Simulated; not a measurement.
# Au4I4, LDA with spin-orbit coupling: a self-consistent calculation at fixed positions

Program: an electronic-structure code (development build), plane waves with its own PAW datasets. The cell is strained, with displaced atoms. It was generated, and needn't be a real material.

## Input

Lengths are in Å, energies in eV and positions fractional. Keys for the starting density, mixing and convergence are left out.

```yaml
crystal:
  lattice:
    - [4.212463, 0.015032, -0.079696]
    - [0.015032, 4.308552, -0.024165]
    - [-0.251547, -0.076273, 13.562498]
  atoms:
    - { symbol: Au, position: [0.013037, 0.999644, 0.998308] }
    - { symbol: Au, position: [0.484001, 0.994063, 0.502934] }
    - { symbol: Au, position: [0.497162, 0.465577, 0.002071] }
    - { symbol: Au, position: [0.976223, 0.503628, 0.498998] }
    - { symbol: I, position: [0.247134, 0.272845, 0.153221] }
    - { symbol: I, position: [0.252447, 0.274799, 0.655397] }
    - { symbol: I, position: [0.750232, 0.754193, 0.34677] }
    - { symbol: I, position: [0.725109, 0.696693, 0.842966] }
kpoints:
  mp_grid: { grid: [4, 4, 2], shift: [0.5, 0.0, 0.0] }
magnetization:
  noncollinear: true
  spin_orbit: true
scf:
  occupations: { method: cold, width: 0.0684 }
hamiltonian:
  pseudopotentials: { kind: paw_fr }
  xc: lda
basis:
  ecutwfc: 420
```

## Result

- Free energy: -81038.2640 eV per cell, -10129.7830 eV per atom (its zero depends on the PAW datasets)
- Energy extrapolated to zero smearing: -81038.2640 eV per cell
- Valence electrons: 144
- k-points at the start of the run: 16
- Spin: spinor wavefunctions, with every site's spin moment under 0.01 μB

Electrons near each atom are the smooth valence density's integral over a sphere (radii in Å: Au 1.40, I 1.40). The spheres may overlap, only waves up to 11 Å⁻¹ are summed, and the values aren't ionic charges.

| Atom | Electrons |
|---|---|
| Au 1 | 17.82 |
| Au 2 | 17.82 |
| Au 3 | 17.90 |
| Au 4 | 17.91 |
| I 5 | 15.19 |
| I 6 | 15.13 |
| I 7 | 15.16 |
| I 8 | 15.09 |

Long-wave Fourier components of the smooth valence density, as its integral over the cell times exp(-iG·r), in electrons:

| h k l | d, Å | Re | Im |
|---|---|---|---|
| 0 0 1 | 13.555 | -0.14 | 0.53 |
| 0 0 2 | 6.777 | 46.5 | -0.61 |
| 0 0 3 | 4.518 | -0.08 | -1.01 |
| 0 1 0 | 4.308 | -7.34 | -2.68 |
| 1 0 0 | 4.210 | -2.06 | -0.90 |
| 0 1 -1 | 4.119 | -2.48 | -1.59 |
| 0 1 1 | 4.093 | -1.61 | -7.85 |
| 1 0 -1 | 4.064 | -0.90 | -0.63 |
| 1 0 1 | 3.979 | -0.68 | -4.54 |
| 0 1 -2 | 3.654 | 45.6 | -2.10 |
| 1 0 -2 | 3.638 | 43.8 | -0.49 |
| 0 1 2 | 3.618 | -39.4 | -2.16 |
| 1 0 2 | 3.518 | -41.7 | -1.22 |
| 0 0 4 | 3.389 | 18.7 | -1.09 |

This state isn't known to be the ground state.
